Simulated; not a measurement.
# Pb2Pt4O8, PBE: a self-consistent calculation at fixed positions

Program: an electronic-structure code (development build), plane waves with its own PAW datasets. The cell is strained, with displaced atoms. It was generated, and needn't be a real material.

## Input

Lengths are in Å, energies in eV and positions fractional. Keys for the starting density, mixing and convergence are left out.

```yaml
crystal:
  lattice:
    - [6.139377, -0.012132, 0.176846]
    - [-2.858635, 5.9311, -0.106028]
    - [-1.647915, -1.602431, 5.018917]
  atoms:
    - { symbol: Pb, position: [0.73535, 0.893759, 0.164572] }
    - { symbol: Pb, position: [0.239371, 0.124494, 0.861479] }
    - { symbol: Pt, position: [0.000383, 0.510659, 0.510278] }
    - { symbol: Pt, position: [0.459472, 0.025352, 0.517226] }
    - { symbol: Pt, position: [0.028955, 0.497069, 0.018937] }
    - { symbol: Pt, position: [0.522352, 0.487866, 0.500836] }
    - { symbol: O, position: [0.58579, 0.262511, 0.353438] }
    - { symbol: O, position: [0.368284, 0.686375, 0.657486] }
    - { symbol: O, position: [0.322391, 0.487339, 0.140586] }
    - { symbol: O, position: [0.685857, 0.504626, 0.863114] }
    - { symbol: O, position: [0.171887, 0.866295, 0.178717] }
    - { symbol: O, position: [0.866329, 0.175066, 0.822478] }
    - { symbol: O, position: [0.135282, 0.278234, 0.464263] }
    - { symbol: O, position: [0.857797, 0.693428, 0.501548] }
kpoints:
  mp_grid: { grid: [4, 3, 4], shift: [0.5, 0.0, 0.0] }
magnetization:
  spin_polarized: false
scf:
  occupations: { method: fermi_dirac }
  lower_state_search: "off"
hamiltonian:
  pseudopotentials: { kind: paw }
  xc: pbe
basis:
  ecutwfc: 420
```

## Result

- Free energy: -78429.7450 eV per cell, -5602.1246 eV per atom (its zero depends on the PAW datasets)
- Energy extrapolated to zero smearing: -78429.6439 eV per cell
- Valence electrons: 148
- k-points at the start of the run: 24
- Spin: not polarised

Electrons near each atom are the smooth valence density's integral over a sphere (radii in Å: Pb 1.40, Pt 1.40, O 0.95). The spheres may overlap, only waves up to 11 Å⁻¹ are summed, and the values aren't ionic charges.

| Atom | Electrons |
|---|---|
| Pb 1 | 11.77 |
| Pb 2 | 11.88 |
| Pt 3 | 17.78 |
| Pt 4 | 17.27 |
| Pt 5 | 17.69 |
| Pt 6 | 17.88 |
| O 7 | 5.85 |
| O 8 | 5.66 |
| O 9 | 5.83 |
| O 10 | 5.66 |
| O 11 | 5.63 |
| O 12 | 5.65 |
| O 13 | 5.63 |
| O 14 | 5.88 |

Long-wave Fourier components of the smooth valence density, as the integral over the cell of the density times exp(-iG·r), in electrons:

| h k l | d, Å | Re | Im |
|---|---|---|---|
| 0 1 0 | 5.641 | -24.0 | -5.60 |
| 1 -1 0 | 5.348 | -11.8 | -5.90 |
| 1 0 0 | 5.119 | 0.55 | -6.17 |
| 0 0 1 | 5.058 | -22.1 | -1.10 |
| 1 0 -1 | 4.558 | 18.9 | -2.07 |
| 0 1 -1 | 4.514 | -0.30 | 2.13 |
| 1 -1 -1 | 3.881 | 0.66 | 12.5 |
| 1 -1 1 | 3.498 | 8.12 | 10.4 |
| 0 1 1 | 3.298 | 13.9 | -0.38 |
| 1 1 -1 | 3.284 | -15.9 | -2.10 |
| 1 -2 0 | 3.251 | 4.25 | -1.97 |
| 1 1 0 | 3.098 | -21.7 | -0.57 |
| 1 0 1 | 3.066 | 22.5 | -1.59 |
| 2 -1 0 | 2.951 | -19.7 | 12.2 |

This state isn't known to be the ground state.
